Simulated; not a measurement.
# Mn2O2, PBE +U: a self-consistent calculation at fixed positions

Program: an electronic-structure code (development build), plane waves with its own PAW datasets. The cell is a known structure type with other elements put in, at an estimated volume. It was generated, and needn't be a real material.

## Input

Lengths are in Å, energies in eV and positions fractional. Keys for the starting density, mixing and convergence are left out.

```yaml
crystal:
  lattice:
    - [4.50163346, 2.25081673, 2.25081673]
    - [2.25081673, 4.50163346, 2.25081673]
    - [2.25081673, 2.25081673, 4.50163346]
  atoms:
    - { symbol: Mn, position: [0.0, 0.0, 0.0], spin: 5.0 }
    - { symbol: Mn, position: [0.5, 0.5, 0.5], spin: -5.0 }
    - { symbol: O, position: [0.25, 0.25, 0.25] }
    - { symbol: O, position: [0.75, 0.75, 0.75] }
kpoints:
  mp_grid: { grid: [7, 7, 7], shift: [0.5, 0.5, 0.5] }
magnetization:
  spin_polarized: true
scf:
  occupations: { method: fermi_dirac, width: 0.049 }
hamiltonian:
  pseudopotentials: { kind: paw }
  xc: pbe
  hubbard:
    projectors: all-electron-ortho-atomic
    sites: [{ species: Mn, l: d, u_eff: 6.73 }]
basis:
  ecutwfc: 420
```

## Result

- Free energy: -8930.5544 eV per cell, -2232.6386 eV per atom (its zero depends on the PAW datasets)
- Energy extrapolated to zero smearing: -8930.5544 eV per cell
- Valence electrons: 42
- k-points at the start of the run: 44
- Spin: collinear
- Total spin moment of the cell: about 0.0 μB

Electrons near each atom are the smooth valence density's integral over a sphere (radii in Å: Mn 1.40, O 0.95). The spheres may overlap, only waves up to 11 Å⁻¹ are summed, and the values aren't ionic charges. The spin moments are the program's own, from other spheres that don't overlap.

| Atom | Electrons | Spin moment, μB |
|---|---|---|
| Mn 1 | 14.04 | 4.33 |
| Mn 2 | 14.04 | -4.33 |
| O 3 | 5.69 | 0.00 |
| O 4 | 5.69 | 0.00 |

Long-wave Fourier components of the smooth valence density, as its integral over the cell times exp(-iG·r), in electrons:

| h k l | d, Å | Re | Im |
|---|---|---|---|
| 0 1 1 | 2.599 | 10.7 | 0.00 |
| 1 0 1 | 2.599 | 10.7 | 0.00 |
| 1 1 0 | 2.599 | 10.7 | 0.00 |
| 2 2 2 | 2.599 | 10.7 | 0.00 |
| 2 1 1 | 2.251 | 24.0 | 0.00 |
| 1 1 2 | 2.251 | 24.0 | 0.00 |
| 1 2 1 | 2.251 | 24.0 | 0.00 |
| 1 0 -1 | 1.592 | 15.6 | 0.00 |
| 3 2 3 | 1.592 | 15.6 | 0.00 |
| 1 -1 0 | 1.592 | 15.6 | 0.00 |
| 3 3 2 | 1.592 | 15.6 | 0.00 |
| 0 1 -1 | 1.592 | 15.6 | 0.00 |
| 2 3 3 | 1.592 | 15.6 | 0.00 |
| 2 0 0 | 1.357 | 6.23 | 0.00 |

This state isn't known to be the ground state.
